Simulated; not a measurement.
# KF3CoS2O4, PBE +U: a self-consistent calculation at fixed positions

Program: an electronic-structure code (development build), plane waves with its own PAW datasets. The cell is a stack of two films. It was generated, and needn't be a real material.

## Input

Lengths are in Å, energies in eV and positions fractional. Keys for the starting density, mixing and convergence are left out.

```yaml
crystal:
  lattice:
    - [4.283018, -0.056452, 0.001895]
    - [0.129031, -4.226518, 0.023243]
    - [0.005077, -0.06222, 11.57811]
  atoms:
    - { symbol: K, position: [0.942758, 0.076728, 0.259312] }
    - { symbol: F, position: [0.907669, 0.587511, 0.073137] }
    - { symbol: F, position: [0.451585, 0.573199, 0.266671] }
    - { symbol: F, position: [0.427948, 0.037238, 0.092846] }
    - { symbol: Co, position: [0.447561, 0.545877, 0.073297] }
    - { symbol: S, position: [0.846778, 0.598944, 0.53398] }
    - { symbol: S, position: [0.361559, 0.101669, 0.822335] }
    - { symbol: O, position: [0.146612, 0.542351, 0.46295] }
    - { symbol: O, position: [0.802858, 0.870002, 0.627593] }
    - { symbol: O, position: [0.633133, 0.083723, 0.901021] }
    - { symbol: O, position: [0.346362, 0.342604, 0.748143] }
kpoints:
  mp_grid: { grid: [4, 4, 2], shift: [0.0, 0.5, 0.5] }
magnetization:
  spin_polarized: true
scf:
  occupations: { method: fermi_dirac }
hamiltonian:
  pseudopotentials: { kind: paw }
  xc: pbe
  hubbard:
    projectors: all-electron-ortho-atomic
    sites: [{ species: Co, l: d, u_eff: 5.28 }]
basis:
  ecutwfc: 420
```

## Result

- Free energy: -13157.9945 eV per cell, -1196.1813 eV per atom (its zero depends on the PAW datasets)
- Energy extrapolated to zero smearing: -13157.9913 eV per cell
- Valence electrons: 83
- k-points at the start of the run: 16
- Spin: collinear
- Total spin moment of the cell: about 3.0 μB

Electrons near each atom are the smooth valence density's integral over a sphere (radii in Å: K 1.40, F 0.96, Co 1.39, S 1.32, O 0.95). The spheres may overlap, only waves up to 11 Å⁻¹ are summed, and the values aren't ionic charges. The spin moments are the program's own, from other spheres that don't overlap.

| Atom | Electrons | Spin moment, μB |
|---|---|---|
| K 1 | 7.81 | 0.00 |
| F 2 | 6.68 | 0.04 |
| F 3 | 6.64 | 0.03 |
| F 4 | 6.69 | 0.04 |
| Co 5 | 15.85 | 2.60 |
| S 6 | 6.62 | 0.00 |
| S 7 | 8.28 | 0.00 |
| O 8 | 5.68 | 0.00 |
| O 9 | 5.62 | 0.00 |
| O 10 | 5.81 | 0.00 |
| O 11 | 6.07 | 0.00 |

Eigenvalues of the Hubbard occupation matrices (spin up; spin down):

- Co 5 3d: 0.99 1.00 1.00 1.00 1.00; 0.03 0.06 0.08 1.00 1.00

Long-wave Fourier components of the smooth valence density, as its integral over the cell times exp(-iG·r), in electrons:

| h k l | d, Å | Re | Im |
|---|---|---|---|
| 0 0 1 | 11.578 | 17.5 | -11.3 |
| 0 0 2 | 5.789 | 4.22 | -17.6 |
| 1 0 0 | 4.279 | -15.6 | -2.91 |
| 0 1 0 | 4.224 | -12.5 | 3.84 |
| 1 0 1 | 4.014 | -23.3 | -2.46 |
| 1 0 -1 | 4.013 | -18.7 | -4.03 |
| 0 1 1 | 3.982 | 5.73 | 6.70 |
| 0 1 -1 | 3.955 | -8.30 | -13.8 |
| 0 0 3 | 3.859 | -1.67 | -12.3 |
| 1 0 2 | 3.442 | 2.94 | 8.24 |
| 1 0 -2 | 3.440 | -1.88 | -1.61 |
| 0 1 2 | 3.430 | -0.93 | 20.0 |
| 0 1 -2 | 3.395 | -22.7 | 0.68 |
| 1 1 0 | 3.074 | 1.17 | 12.6 |

This state isn't known to be the ground state.
